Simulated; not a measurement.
# Ge4Au4Y4, r2SCAN: a self-consistent calculation at fixed positions

Program: an electronic-structure code (development build), plane waves with its own PAW datasets. The cell is strained, with displaced atoms. It was generated, and needn't be a real material.

## Input

Lengths are in Å, energies in eV and positions fractional. Keys for the starting density, mixing and convergence are left out.

```yaml
crystal:
  lattice:
    - [6.653856, 3.82019, -0.003953]
    - [-2.211661, 3.809295, -0.003455]
    - [-0.000413, -0.00685, 7.314867]
  atoms:
    - { symbol: Ge, position: [0.177571, 0.579399, 0.785967] }
    - { symbol: Ge, position: [0.661332, 0.994983, 0.813453] }
    - { symbol: Ge, position: [0.350973, 0.040712, 0.334398] }
    - { symbol: Ge, position: [0.833299, 0.473184, 0.352672] }
    - { symbol: Au, position: [0.141813, 0.533533, 0.274888] }
    - { symbol: Au, position: [0.656231, 0.960369, 0.252185] }
    - { symbol: Au, position: [0.305665, 0.017699, 0.747473] }
    - { symbol: Au, position: [0.842523, 0.498521, 0.734175] }
    - { symbol: "Y", position: [0.037205, 0.074605, 0.04717] }
    - { symbol: "Y", position: [0.539822, 0.4274, 0.076359] }
    - { symbol: "Y", position: [0.983434, 0.961803, 0.493748] }
    - { symbol: "Y", position: [0.505518, 0.5106, 0.533309] }
kpoints:
  mp_grid: { grid: [3, 4, 3], shift: [0.5, 0.0, 0.5] }
magnetization:
  spin_polarized: false
scf:
  occupations: { method: fermi_dirac }
  lower_state_search: "off"
hamiltonian:
  pseudopotentials: { kind: paw }
  xc: r2scan
basis:
  ecutwfc: 500
```

## Result

- Free energy: -85311.9050 eV per cell, -7109.3254 eV per atom (its zero depends on the PAW datasets)
- Energy extrapolated to zero smearing: -85311.8524 eV per cell
- Valence electrons: 176
- k-points at the start of the run: 19
- Spin: not polarised

Electrons near each atom are the smooth valence density's integral over a sphere (radii in Å: Ge 1.40, Au 1.40, Y 1.40). The spheres may overlap, only waves up to 11 Å⁻¹ are summed, and the values aren't ionic charges.

| Atom | Electrons |
|---|---|
| Ge 1 | 13.40 |
| Ge 2 | 12.98 |
| Ge 3 | 13.21 |
| Ge 4 | 13.38 |
| Au 5 | 18.11 |
| Au 6 | 18.20 |
| Au 7 | 18.18 |
| Au 8 | 18.03 |
| Y 9 | 8.84 |
| Y 10 | 8.96 |
| Y 11 | 9.06 |
| Y 12 | 8.92 |

Long-wave Fourier components of the smooth valence density, as the integral over the cell of the density times exp(-iG·r), in electrons:

| h k l | d, Å | Re | Im |
|---|---|---|---|
| 1 0 0 | 7.672 | 2.51 | 0.74 |
| 0 0 1 | 7.315 | -12.7 | -2.25 |
| 1 0 -1 | 5.297 | -7.34 | -2.54 |
| 1 0 1 | 5.292 | 1.06 | 1.91 |
| 0 1 0 | 4.405 | 0.72 | 1.73 |
| 2 0 0 | 3.836 | -20.0 | -8.65 |
| 1 -1 0 | 3.828 | -27.5 | -9.60 |
| 1 1 0 | 3.812 | -24.1 | -0.90 |
| 0 1 -1 | 3.776 | 10.2 | -3.60 |
| 0 1 1 | 3.771 | 3.19 | -4.54 |
| 0 0 2 | 3.657 | -57.6 | 22.6 |
| 2 0 -1 | 3.399 | 15.0 | -7.14 |
| 2 0 1 | 3.396 | -13.7 | -35.2 |
| 1 -1 1 | 3.393 | 15.3 | 9.73 |

This state isn't known to be the ground state.
